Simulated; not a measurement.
# Hg2Cs4O4Cl4, r2SCAN: a self-consistent calculation at fixed positions

Program: an electronic-structure code (development build), plane waves with its own PAW datasets. The cell is a known structure type with other elements put in, then strained and with its atoms displaced. It was generated, and needn't be a real material.

## Input

Lengths are in Å, energies in eV and positions fractional. Keys for the starting density, mixing and convergence are left out.

```yaml
crystal:
  lattice:
    - [6.974455, -0.036269, -0.152175]
    - [-0.03512, 6.727811, 0.137878]
    - [-2.848923, 0.180154, 8.039165]
  atoms:
    - { symbol: Hg, position: [0.745597, 0.108478, 0.184622] }
    - { symbol: Hg, position: [0.267422, 0.615863, 0.824009] }
    - { symbol: Cs, position: [0.180799, 0.117516, 0.051189] }
    - { symbol: Cs, position: [0.803262, 0.620604, 0.96886] }
    - { symbol: O, position: [0.96793, 0.868833, 0.233413] }
    - { symbol: O, position: [0.013895, 0.349737, 0.752976] }
    - { symbol: O, position: [0.978269, 0.34076, 0.242487] }
    - { symbol: O, position: [0.010946, 0.860895, 0.764519] }
    - { symbol: Cs, position: [0.200603, 0.108597, 0.536728] }
    - { symbol: Cs, position: [0.782209, 0.604617, 0.441607] }
    - { symbol: Cl, position: [0.585599, 0.126333, 0.886463] }
    - { symbol: Cl, position: [0.397152, 0.622386, 0.086128] }
    - { symbol: Cl, position: [0.612118, 0.108024, 0.407972] }
    - { symbol: Cl, position: [0.379702, 0.597066, 0.587912] }
kpoints:
  mp_grid: { grid: [3, 3, 3], shift: [0.5, 0.0, 0.0] }
magnetization:
  spin_polarized: false
scf:
  occupations: { method: gaussian, width: 0.0519 }
  lower_state_search: "off"
hamiltonian:
  pseudopotentials: { kind: paw }
  xc: r2scan
total_charge: 2
basis:
  ecutwfc: 500
```

## Result

- Free energy: -57013.2114 eV per cell, -4072.3722 eV per atom (its zero depends on the PAW datasets)
- Energy extrapolated to zero smearing: -57013.1877 eV per cell
- Valence electrons: 126
- k-points at the start of the run: 14
- Spin: not polarised

Electrons near each atom are the smooth valence density's integral over a sphere (radii in Å: Hg 1.40, Cs 1.40, O 0.95, Cl 1.28). The spheres may overlap, only waves up to 11 Å⁻¹ are summed, and the values aren't ionic charges.

| Atom | Electrons |
|---|---|
| Hg 1 | 18.58 |
| Hg 2 | 18.71 |
| Cs 3 | 6.66 |
| Cs 4 | 6.66 |
| O 5 | 5.34 |
| O 6 | 5.25 |
| O 7 | 5.33 |
| O 8 | 5.26 |
| Cs 9 | 6.65 |
| Cs 10 | 6.65 |
| Cl 11 | 6.14 |
| Cl 12 | 6.39 |
| Cl 13 | 6.12 |
| Cl 14 | 6.12 |

Long-wave Fourier components of the smooth valence density, as its integral over the cell times exp(-iG·r), in electrons:

| h k l | d, Å | Re | Im |
|---|---|---|---|
| 0 0 1 | 7.970 | 16.7 | -1.50 |
| 0 1 0 | 6.723 | 1.32 | -0.76 |
| 1 0 0 | 6.523 | 9.72 | 0.80 |
| 1 0 -1 | 6.249 | -33.8 | 1.66 |
| 0 1 1 | 5.246 | -19.1 | -20.8 |
| 0 1 -1 | 5.038 | 18.3 | 25.0 |
| 1 1 0 | 4.692 | 17.9 | 16.9 |
| 1 -1 0 | 4.671 | -12.6 | 20.5 |
| 1 -1 -1 | 4.642 | -7.37 | 10.1 |
| 1 1 -1 | 4.515 | 9.42 | 7.66 |
| 1 0 1 | 4.349 | 32.5 | -2.66 |
| 1 0 -2 | 4.110 | -22.2 | -0.38 |
| 0 0 2 | 3.985 | -16.5 | 1.31 |
| 1 1 1 | 3.694 | 7.97 | 10.2 |

This state isn't known to be the ground state.
